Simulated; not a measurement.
# SiC2PH7, a composed functional: a self-consistent calculation at fixed positions

Program: an electronic-structure code (development build), plane waves with its own PAW datasets. The system is an isolated atom, molecule or cluster in a periodic box.

## Input

Lengths are in Å, energies in eV and positions fractional. Keys for the starting density, mixing and convergence are left out.

```yaml
crystal:
  lattice:
    - [17.040271, 0.0, 0.0]
    - [0.0, 15.975999, 0.0]
    - [0.0, 0.0, 13.506507]
  atoms:
    - { symbol: Si, position: [0.585417968, 0.436884054, 0.502312227] }
    - { symbol: C, position: [0.534028905, 0.518209874, 0.513131077] }
    - { symbol: C, position: [0.442622434, 0.517039929, 0.515181471] }
    - { symbol: P, position: [0.406490107, 0.623748613, 0.512159061] }
    - { symbol: H, position: [0.667685593, 0.437284171, 0.499836917] }
    - { symbol: H, position: [0.543339667, 0.354452162, 0.488523053] }
    - { symbol: H, position: [0.563402264, 0.580271856, 0.522081185] }
    - { symbol: H, position: [0.425790881, 0.484004064, 0.449656679] }
    - { symbol: H, position: [0.425156388, 0.487731088, 0.580740796] }
    - { symbol: H, position: [0.439043033, 0.645547838, 0.419259204] }
    - { symbol: H, position: [0.332314407, 0.601812562, 0.474728563] }
kpoints:
  mp_grid: { grid: [1, 1, 1], shift: [0.0, 0.0, 0.0] }
magnetization:
  spin_polarized: false
scf:
  occupations: { method: fermi_dirac }
  lower_state_search: "off"
hamiltonian:
  pseudopotentials: { kind: paw }
  xc: { exchange: r2scan, correlation: pbesol }
basis:
  ecutwfc: 500
```

## Result

- Free energy: -2019.1192 eV per cell, -183.5563 eV per atom (its zero depends on the PAW datasets)
- Energy extrapolated to zero smearing: -2019.1192 eV per cell
- Valence electrons: 24
- k-points at the start of the run: 1
- Spin: not polarised

Electrons near each atom are the smooth valence density's integral over a sphere (radii in Å: Si 1.40, C 1.06, P 1.39, H 0.66). The spheres may overlap, only waves up to 11 Å⁻¹ are summed, and the values aren't ionic charges.

| Atom | Electrons |
|---|---|
| Si 1 | 4.49 |
| C 2 | 4.41 |
| C 3 | 4.62 |
| P 4 | 5.22 |
| H 5 | 0.77 |
| H 6 | 0.71 |
| H 7 | 0.84 |
| H 8 | 0.91 |
| H 9 | 0.94 |
| H 10 | 0.76 |
| H 11 | 0.77 |

Long-wave Fourier components of the smooth valence density, as its integral over the cell times exp(-iG·r), in electrons:

| h k l | d, Å | Re | Im |
|---|---|---|---|
| 1 0 0 | 17.040 | -20.4 | -1.92 |
| 0 1 0 | 15.976 | -20.5 | 3.38 |
| 0 0 1 | 13.507 | -22.8 | 0.76 |
| 1 1 0 | 11.655 | 21.1 | -1.61 |
| 1 -1 0 | 11.655 | 13.8 | 3.90 |
| 1 0 1 | 10.585 | 19.3 | 1.01 |
| 1 0 -1 | 10.585 | 19.4 | 2.46 |
| 0 1 1 | 10.314 | 19.4 | -3.95 |
| 0 1 -1 | 10.314 | 19.5 | -2.32 |
| 1 1 1 | 8.824 | -20.1 | 2.22 |
| 1 1 -1 | 8.824 | -20.1 | 0.82 |
| 1 -1 1 | 8.824 | -13.2 | -2.72 |
| 1 -1 -1 | 8.824 | -13.1 | -4.43 |
| 2 0 0 | 8.520 | 11.9 | 3.03 |

This state isn't known to be the ground state.
